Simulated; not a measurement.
# NaBiCs2Cl6, r2SCAN: a self-consistent calculation at fixed positions

Program: an electronic-structure code (development build), plane waves with its own PAW datasets. The cell is disordered. It was generated, and needn't be a real material.

## Input

Lengths are in Å, energies in eV and positions fractional. Keys for the starting density, mixing and convergence are left out.

```yaml
crystal:
  lattice:
    - [6.443748, -1.740081, -0.108467]
    - [0.375854, 8.28243, -0.801369]
    - [-0.295689, -0.40179, 6.722475]
  atoms:
    - { symbol: Na, position: [0.04276, 0.58481, 0.929191] }
    - { symbol: Bi, position: [0.272538, 0.212086, 0.857552] }
    - { symbol: Cs, position: [0.736764, 0.940197, 0.954653] }
    - { symbol: Cs, position: [0.218432, 0.422419, 0.400853] }
    - { symbol: Cl, position: [0.089964, 0.819708, 0.408787] }
    - { symbol: Cl, position: [0.649845, 0.340029, 0.146571] }
    - { symbol: Cl, position: [0.744833, 0.583763, 0.575424] }
    - { symbol: Cl, position: [0.692824, 0.29355, 0.725268] }
    - { symbol: Cl, position: [0.275603, 0.006349, 0.165991] }
    - { symbol: Cl, position: [0.877077, 0.051923, 0.484165] }
kpoints:
  mp_grid: { grid: [3, 3, 3], shift: [0.0, 0.5, 0.5] }
magnetization:
  spin_polarized: false
scf:
  occupations: { method: fermi_dirac }
  lower_state_search: "off"
hamiltonian:
  pseudopotentials: { kind: paw }
  xc: r2scan
basis:
  ecutwfc: 500
```

## Result

- Free energy: -31781.5419 eV per cell, -3178.1542 eV per atom (its zero depends on the PAW datasets)
- Energy extrapolated to zero smearing: -31781.4052 eV per cell
- Valence electrons: 84
- k-points at the start of the run: 14
- Spin: not polarised

Electrons near each atom are the smooth valence density's integral over a sphere (radii in Å: Na 1.40, Bi 1.40, Cs 1.40, Cl 1.28). The spheres may overlap, only waves up to 11 Å⁻¹ are summed, and the values aren't ionic charges.

| Atom | Electrons |
|---|---|
| Na 1 | 8.08 |
| Bi 2 | 12.56 |
| Cs 3 | 6.68 |
| Cs 4 | 6.68 |
| Cl 5 | 6.10 |
| Cl 6 | 6.15 |
| Cl 7 | 6.14 |
| Cl 8 | 6.11 |
| Cl 9 | 6.12 |
| Cl 10 | 6.10 |

Long-wave Fourier components of the smooth valence density, as the integral over the cell of the density times exp(-iG·r), in electrons:

| h k l | d, Å | Re | Im |
|---|---|---|---|
| 0 1 0 | 8.017 | 0.84 | -14.4 |
| 0 0 1 | 6.636 | 5.12 | 5.94 |
| 1 0 0 | 6.500 | 9.31 | -2.45 |
| 1 -1 0 | 5.713 | 4.66 | -15.0 |
| 0 1 -1 | 5.603 | -3.78 | -2.57 |
| 1 0 -1 | 4.840 | -0.27 | -5.65 |
| 0 1 1 | 4.731 | 10.1 | -10.3 |
| 1 1 0 | 4.573 | -5.73 | 9.30 |
| 1 0 1 | 4.469 | -9.64 | -6.24 |
| 1 -1 1 | 4.445 | -5.21 | -1.36 |
| 1 -1 -1 | 4.223 | -4.92 | -8.26 |
| 1 1 -1 | 4.068 | -13.4 | 13.5 |
| 0 2 0 | 4.009 | 2.50 | -0.83 |
| 1 -2 0 | 3.815 | 9.97 | 12.1 |

This state isn't known to be the ground state.
